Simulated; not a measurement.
# SbCs2Br6Na, PBE: a self-consistent calculation at fixed positions

Program: an electronic-structure code (development build), plane waves with its own PAW datasets. The cell is a known structure type with other elements put in, at an estimated volume. It was generated, and needn't be a real material.

## Input

Lengths are in Å, energies in eV and positions fractional. Keys for the starting density, mixing and convergence are left out.

```yaml
crystal:
  lattice:
    - [0.0, 5.449532, 5.449532]
    - [5.449532, 0.0, 5.449532]
    - [5.449532, 5.449532, 0.0]
  atoms:
    - { symbol: Sb, position: [0.5, 0.5, 0.5] }
    - { symbol: Cs, position: [0.25, 0.25, 0.25] }
    - { symbol: Cs, position: [0.75, 0.75, 0.75] }
    - { symbol: Br, position: [0.73859, 0.26141, 0.26141] }
    - { symbol: Br, position: [0.26141, 0.73859, 0.26141] }
    - { symbol: Br, position: [0.26141, 0.73859, 0.73859] }
    - { symbol: Br, position: [0.73859, 0.26141, 0.73859] }
    - { symbol: Br, position: [0.26141, 0.26141, 0.73859] }
    - { symbol: Br, position: [0.73859, 0.73859, 0.26141] }
    - { symbol: Na, position: [0.0, 0.0, 0.0] }
kpoints:
  mp_grid: { grid: [3, 3, 3], shift: [0.0, 0.0, 0.0] }
magnetization:
  spin_polarized: false
scf:
  occupations: { method: fermi_dirac }
  lower_state_search: "off"
hamiltonian:
  pseudopotentials: { kind: paw }
  xc: pbe
total_charge: -1
basis:
  ecutwfc: 420
```

## Result

- Free energy: -36015.9304 eV per cell, -3601.5930 eV per atom (its zero depends on the PAW datasets)
- Energy extrapolated to zero smearing: -36015.8906 eV per cell
- Valence electrons: 85
- k-points at the start of the run: 4
- Spin: not polarised

Electrons near each atom are the smooth valence density's integral over a sphere (radii in Å: Sb 1.40, Cs 1.40, Br 1.40, Na 1.40). The spheres may overlap, only waves up to 11 Å⁻¹ are summed, and the values aren't ionic charges.

| Atom | Electrons |
|---|---|
| Sb 1 | 13.32 |
| Cs 2 | 6.70 |
| Cs 3 | 6.70 |
| Br 4 | 6.20 |
| Br 5 | 6.20 |
| Br 6 | 6.20 |
| Br 7 | 6.20 |
| Br 8 | 6.20 |
| Br 9 | 6.20 |
| Na 10 | 8.40 |

Long-wave Fourier components of the smooth valence density, as its integral over the cell times exp(-iG·r), in electrons:

| h k l | d, Å | Re | Im |
|---|---|---|---|
| 0 0 1 | 6.293 | -7.19 | 0.00 |
| 0 1 0 | 6.293 | -7.19 | 0.00 |
| 1 0 0 | 6.293 | -7.19 | 0.00 |
| 1 1 1 | 6.293 | -7.19 | 0.00 |
| 0 1 1 | 5.449 | 19.0 | 0.00 |
| 1 0 1 | 5.449 | 19.0 | 0.00 |
| 1 1 0 | 5.449 | 19.0 | 0.00 |
| 0 1 -1 | 3.853 | 18.5 | 0.00 |
| 1 0 -1 | 3.853 | 18.5 | 0.00 |
| 1 1 2 | 3.853 | 18.5 | 0.00 |
| 1 2 1 | 3.853 | 18.5 | 0.00 |
| 1 -1 0 | 3.853 | 18.5 | 0.00 |
| 2 1 1 | 3.853 | 18.5 | 0.00 |
| 0 1 2 | 3.286 | -2.13 | 0.00 |

This state isn't known to be the ground state.
